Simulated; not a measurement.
# Os2Au2, PBE: a self-consistent calculation at fixed positions

Program: an electronic-structure code (development build), plane waves with its own PAW datasets. The cell is a known structure type with other elements put in, at an estimated volume. It was generated, and needn't be a real material.

## Input

Lengths are in Å, energies in eV and positions fractional. Keys for the starting density, mixing and convergence are left out.

```yaml
crystal:
  lattice:
    - [4.285882, 0.0, 0.0]
    - [0.0, 4.285882, 0.0]
    - [0.0, 0.0, 3.497698]
  atoms:
    - { symbol: Os, position: [0.0, 0.5, 0.5] }
    - { symbol: Os, position: [0.5, 0.0, 0.5] }
    - { symbol: Au, position: [0.0, 0.0, 0.0] }
    - { symbol: Au, position: [0.5, 0.5, 0.0] }
kpoints:
  mp_grid: { grid: [4, 4, 5], shift: [0.0, 0.0, 0.0] }
magnetization:
  spin_polarized: false
scf:
  occupations: { method: fermi_dirac }
  lower_state_search: "off"
hamiltonian:
  pseudopotentials: { kind: paw }
  xc: pbe
basis:
  ecutwfc: 420
```

## Result

- Free energy: -49064.1083 eV per cell, -12266.0271 eV per atom (its zero depends on the PAW datasets)
- Energy extrapolated to zero smearing: -49064.0308 eV per cell
- Valence electrons: 70
- k-points at the start of the run: 18
- Spin: not polarised

Electrons near each atom are the smooth valence density's integral over a sphere (radii in Å: Os 1.40, Au 1.40). The spheres may overlap, only waves up to 11 Å⁻¹ are summed, and the values aren't ionic charges.

| Atom | Electrons |
|---|---|
| Os 1 | 14.66 |
| Os 2 | 14.66 |
| Au 3 | 18.09 |
| Au 4 | 18.09 |

Long-wave Fourier components of the smooth valence density, as its integral over the cell times exp(-iG·r), in electrons:

| h k l | d, Å | Re | Im |
|---|---|---|---|
| 0 0 1 | 3.498 | 5.51 | 0.00 |
| 1 1 0 | 3.031 | 5.31 | 0.00 |
| 1 -1 0 | 3.031 | 5.31 | 0.00 |
| 1 1 1 | 2.290 | 30.0 | 0.00 |
| 1 1 -1 | 2.290 | 30.0 | 0.00 |
| 1 -1 1 | 2.290 | 30.0 | 0.00 |
| 1 -1 -1 | 2.290 | 30.0 | 0.00 |
| 0 2 0 | 2.143 | 27.1 | 0.00 |
| 2 0 0 | 2.143 | 27.1 | 0.00 |
| 0 2 1 | 1.827 | 3.38 | 0.00 |
| 0 2 -1 | 1.827 | 3.38 | 0.00 |
| 2 0 1 | 1.827 | 3.38 | 0.00 |
| 2 0 -1 | 1.827 | 3.38 | 0.00 |
| 0 0 2 | 1.749 | 18.8 | 0.00 |

This state isn't known to be the ground state.
